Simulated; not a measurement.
# F10K4Sb2As, revPBE: a self-consistent calculation at fixed positions

Program: an electronic-structure code (development build), plane waves with its own PAW datasets. The cell is a crystal's, with a point defect. It was generated, and needn't be a real material.

## Input

Lengths are in Å, energies in eV and positions fractional. Keys for the starting density, mixing and convergence are left out.

```yaml
crystal:
  lattice:
    - [6.362381, -0.038092, -0.006516]
    - [3.222888, -7.138362, -0.115211]
    - [0.006773, -0.106319, -6.697209]
  atoms:
    - { symbol: F, position: [0.326276, 0.786757, 0.999518] }
    - { symbol: F, position: [0.659801, 0.188267, 0.486113] }
    - { symbol: F, position: [0.131396, 0.207, 0.943216] }
    - { symbol: F, position: [0.853498, 0.792208, 0.496419] }
    - { symbol: F, position: [0.641486, 0.194147, 0.936583] }
    - { symbol: F, position: [0.306703, 0.812186, 0.503606] }
    - { symbol: F, position: [0.851212, 0.794782, 0.032157] }
    - { symbol: F, position: [0.113007, 0.221085, 0.522704] }
    - { symbol: K, position: [0.581151, 0.848822, 0.780704] }
    - { symbol: K, position: [0.423213, 0.14907, 0.277724] }
    - { symbol: K, position: [0.259266, 0.52607, 0.729134] }
    - { symbol: K, position: [0.782846, 0.482753, 0.264628] }
    - { symbol: Sb, position: [0.953106, 0.17727, 0.731934] }
    - { symbol: Sb, position: [0.098264, 0.820833, 0.23823] }
    - { symbol: F, position: [0.783912, 0.472653, 0.770536] }
    - { symbol: F, position: [0.260311, 0.52017, 0.231297] }
    - { symbol: As, position: [0.044012, 0.024065, 0.475863] }
kpoints:
  mp_grid: { grid: [3, 3, 3], shift: [0.0, 0.0, 0.0] }
magnetization:
  spin_polarized: false
scf:
  occupations: { method: fermi_dirac }
  lower_state_search: "off"
hamiltonian:
  pseudopotentials: { kind: paw }
  xc: revpbe
basis:
  ecutwfc: 420
```

## Result

- Free energy: -32101.2143 eV per cell, -1888.3067 eV per atom (its zero depends on the PAW datasets)
- Energy extrapolated to zero smearing: -32101.1479 eV per cell
- Valence electrons: 151
- k-points at the start of the run: 14
- Spin: not polarised

Electrons near each atom are the smooth valence density's integral over a sphere (radii in Å: F 0.96, K 1.40, Sb 1.40, As 1.40). The spheres may overlap, only waves up to 11 Å⁻¹ are summed, and the values aren't ionic charges.

| Atom | Electrons |
|---|---|
| F 1 | 6.71 |
| F 2 | 6.71 |
| F 3 | 6.77 |
| F 4 | 6.68 |
| F 5 | 6.66 |
| F 6 | 6.81 |
| F 7 | 6.70 |
| F 8 | 6.94 |
| K 9 | 7.95 |
| K 10 | 7.97 |
| K 11 | 7.79 |
| K 12 | 7.79 |
| Sb 13 | 14.08 |
| Sb 14 | 13.28 |
| F 15 | 6.70 |
| F 16 | 6.69 |
| As 17 | 15.81 |

Long-wave Fourier components of the smooth valence density, as its integral over the cell times exp(-iG·r), in electrons:

| h k l | d, Å | Re | Im |
|---|---|---|---|
| 0 1 0 | 7.116 | 21.2 | -1.70 |
| 0 0 1 | 6.695 | -14.6 | 1.87 |
| 1 1 0 | 5.834 | 22.3 | -6.85 |
| 1 0 0 | 5.783 | 28.1 | -6.81 |
| 0 1 1 | 4.955 | 2.43 | 5.86 |
| 0 1 -1 | 4.801 | -29.0 | 7.24 |
| 1 1 1 | 4.430 | 8.59 | 2.17 |
| 1 0 -1 | 4.401 | -0.06 | 3.09 |
| 1 1 -1 | 4.367 | -31.7 | 7.92 |
| 1 0 1 | 4.352 | -28.1 | 2.69 |
| 1 2 0 | 3.825 | -2.13 | -2.41 |
| 1 -1 0 | 3.782 | 2.37 | -0.48 |
| 0 2 0 | 3.558 | -21.7 | -3.84 |
| 1 2 1 | 3.360 | 17.1 | 2.25 |

This state isn't known to be the ground state.
